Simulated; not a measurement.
# PdH3EuDy2Si4, PBE: a self-consistent calculation at fixed positions

Program: an electronic-structure code (development build), plane waves with its own PAW datasets. The cell is a stack of two films. It was generated, and needn't be a real material.

## Input

Lengths are in Å, energies in eV and positions fractional. Keys for the starting density, mixing and convergence are left out.

```yaml
crystal:
  lattice:
    - [3.913499, -0.037957, 0.030663]
    - [-0.039086, 3.94353, 0.041283]
    - [0.092275, 0.120644, 11.64857]
  atoms:
    - { symbol: Pd, position: [0.220508, 0.501897, 0.231037], spin: 1.0 }
    - { symbol: H, position: [0.738354, 0.491682, 0.233587] }
    - { symbol: H, position: [0.195824, 0.975452, 0.235031] }
    - { symbol: H, position: [0.204755, 0.470666, 0.079094] }
    - { symbol: Eu, position: [0.710921, 0.968981, 0.073737], spin: -7.0 }
    - { symbol: Dy, position: [0.754326, 0.838407, 0.508822], spin: 5.0 }
    - { symbol: Dy, position: [0.245622, 0.859791, 0.810132], spin: -5.0 }
    - { symbol: Si, position: [0.240594, 0.33009, 0.610274] }
    - { symbol: Si, position: [0.765637, 0.340501, 0.913935] }
    - { symbol: Si, position: [0.239228, 0.326595, 0.415556] }
    - { symbol: Si, position: [0.725362, 0.346837, 0.718069] }
kpoints:
  mp_grid: { grid: [5, 5, 2], shift: [0.5, 0.5, 0.0] }
magnetization:
  spin_polarized: true
scf:
  occupations: { method: fermi_dirac }
hamiltonian:
  pseudopotentials: { kind: paw }
  xc: pbe
basis:
  ecutwfc: 420
```

## Result

- Free energy: -39543.2338 eV per cell, -3594.8394 eV per atom (its zero depends on the PAW datasets)
- Energy extrapolated to zero smearing: -39543.0130 eV per cell
- Valence electrons: 94
- k-points at the start of the run: 26
- Spin: collinear
- Total spin moment of the cell: about -6.9 μB

Electrons near each atom are the smooth valence density's integral over a sphere (radii in Å: Pd 1.40, H 0.66, Eu 1.40, Dy 1.40, Si 1.40). The spheres may overlap, only waves up to 11 Å⁻¹ are summed, and the values aren't ionic charges. The spin moments are the program's own, from other spheres that don't overlap.

| Atom | Electrons | Spin moment, μB |
|---|---|---|
| Pd 1 | 17.49 | 0.00 |
| H 2 | 0.59 | 0.01 |
| H 3 | 0.59 | 0.01 |
| H 4 | 0.62 | 0.01 |
| Eu 5 | 14.95 | -6.41 |
| Dy 6 | 17.86 | 4.70 |
| Dy 7 | 17.90 | -4.72 |
| Si 8 | 3.73 | 0.00 |
| Si 9 | 3.67 | 0.01 |
| Si 10 | 3.59 | -0.01 |
| Si 11 | 3.74 | 0.00 |

Long-wave Fourier components of the smooth valence density, as its integral over the cell times exp(-iG·r), in electrons:

| h k l | d, Å | Re | Im |
|---|---|---|---|
| 0 0 1 | 11.646 | 1.92 | -2.01 |
| 0 0 2 | 5.823 | -2.93 | -5.11 |
| 0 1 0 | 3.942 | 10.3 | 19.7 |
| 1 0 0 | 3.913 | 1.04 | -2.74 |
| 0 0 3 | 3.882 | -29.1 | -1.56 |
| 0 1 1 | 3.758 | -3.13 | 11.4 |
| 1 0 1 | 3.727 | -0.54 | -9.04 |
| 0 1 -1 | 3.711 | 11.7 | -20.8 |
| 1 0 -1 | 3.691 | -3.91 | -6.45 |
| 0 1 2 | 3.297 | 15.0 | 4.42 |
| 1 0 2 | 3.272 | 11.0 | 40.7 |
| 0 1 -2 | 3.233 | 21.9 | 3.96 |
| 1 0 -2 | 3.224 | -17.6 | 36.9 |
| 0 0 4 | 2.911 | 20.0 | -16.8 |

This state isn't known to be the ground state. An open f shell has many self-consistent states, and a run often ends in a higher one.
